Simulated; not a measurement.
# V2Cr4O8, PBE +U: a self-consistent calculation at fixed positions

Program: an electronic-structure code (development build), plane waves with its own PAW datasets. The cell is a known structure type with other elements put in, at an estimated volume. It was generated, and needn't be a real material.

## Input

Lengths are in Å, energies in eV and positions fractional. Keys for the starting density, mixing and convergence are left out.

```yaml
crystal:
  lattice:
    - [0.0, 4.24714455, 4.24714455]
    - [4.24714455, 0.0, 4.24714455]
    - [4.24714455, 4.24714455, 0.0]
  atoms:
    - { symbol: V, position: [0.125, 0.125, 0.125], spin: 2.0 }
    - { symbol: V, position: [0.875, 0.875, 0.875], spin: 2.0 }
    - { symbol: Cr, position: [0.5, 0.5, 0.5], spin: 3.0 }
    - { symbol: Cr, position: [0.0, 0.5, 0.5], spin: 3.0 }
    - { symbol: Cr, position: [0.5, 0.5, 0.0], spin: 3.0 }
    - { symbol: Cr, position: [0.5, 0.0, 0.5], spin: 3.0 }
    - { symbol: O, position: [0.26265, 0.26265, 0.26265], spin: 0.0 }
    - { symbol: O, position: [0.28795, 0.73735, 0.73735], spin: 0.0 }
    - { symbol: O, position: [0.26265, 0.26265, 0.71205], spin: 0.0 }
    - { symbol: O, position: [0.73735, 0.28795, 0.73735], spin: 0.0 }
    - { symbol: O, position: [0.71205, 0.26265, 0.26265], spin: 0.0 }
    - { symbol: O, position: [0.73735, 0.73735, 0.73735], spin: 0.0 }
    - { symbol: O, position: [0.26265, 0.71205, 0.26265], spin: 0.0 }
    - { symbol: O, position: [0.73735, 0.73735, 0.28795], spin: 0.0 }
kpoints:
  mp_grid: { grid: [4, 4, 4], shift: [0.0, 0.0, 0.0] }
magnetization:
  spin_polarized: true
scf:
  occupations: { method: cold, width: 0.0792 }
hamiltonian:
  pseudopotentials: { kind: paw }
  xc: pbe
  hubbard:
    projectors: atomic
    sites:
      - { species: Cr, l: d, u_eff: 5.36 }
      - { species: V, l: d, u_eff: 4.49 }
basis:
  ecutwfc: 420
```

## Result

- Free energy: -23860.2771 eV per cell, -1704.3055 eV per atom (its zero depends on the PAW datasets)
- Energy extrapolated to zero smearing: -23860.2771 eV per cell
- Valence electrons: 130
- k-points at the start of the run: 36 (the crystal's symmetry wasn't imposed)
- Spin: collinear
- Total spin moment of the cell: about 18.0 μB

Electrons near each atom are the smooth valence density's integral over a sphere (radii in Å: V 1.40, Cr 1.40, O 0.95). The spheres may overlap, only waves up to 11 Å⁻¹ are summed, and the values aren't ionic charges. The spin moments are the program's own, from other spheres that don't overlap.

| Atom | Electrons | Spin moment, μB |
|---|---|---|
| V 1 | 12.30 | 2.09 |
| V 2 | 12.30 | 2.09 |
| Cr 3 | 13.90 | 2.70 |
| Cr 4 | 13.90 | 2.70 |
| Cr 5 | 13.91 | 2.69 |
| Cr 6 | 13.91 | 2.69 |
| O 7 | 5.77 | -0.12 |
| O 8 | 5.77 | -0.12 |
| O 9 | 5.77 | -0.12 |
| O 10 | 5.77 | -0.12 |
| O 11 | 5.77 | -0.12 |
| O 12 | 5.77 | -0.12 |
| O 13 | 5.77 | -0.12 |
| O 14 | 5.77 | -0.12 |

Long-wave Fourier components of the smooth valence density, as its integral over the cell times exp(-iG·r), in electrons:

| h k l | d, Å | Re | Im |
|---|---|---|---|
| 0 0 1 | 4.904 | -13.5 | -0.03 |
| 0 1 0 | 4.904 | -13.5 | 0.03 |
| 1 0 0 | 4.904 | -13.4 | 0.00 |
| 1 1 1 | 4.904 | 13.4 | 0.00 |
| 0 1 1 | 4.247 | -0.09 | 0.00 |
| 0 1 -1 | 3.003 | 17.5 | 0.12 |
| 1 0 -1 | 3.003 | 17.6 | 0.06 |
| 1 1 2 | 3.003 | -17.6 | 0.06 |
| 1 2 1 | 3.003 | -17.6 | -0.06 |
| 1 -1 0 | 3.003 | 17.6 | -0.06 |
| 2 1 1 | 3.003 | -17.7 | 0.00 |
| 0 1 2 | 2.561 | -26.0 | 0.07 |
| 0 2 1 | 2.561 | -26.0 | -0.07 |
| 1 0 2 | 2.561 | -25.9 | 0.08 |

This state isn't known to be the ground state.
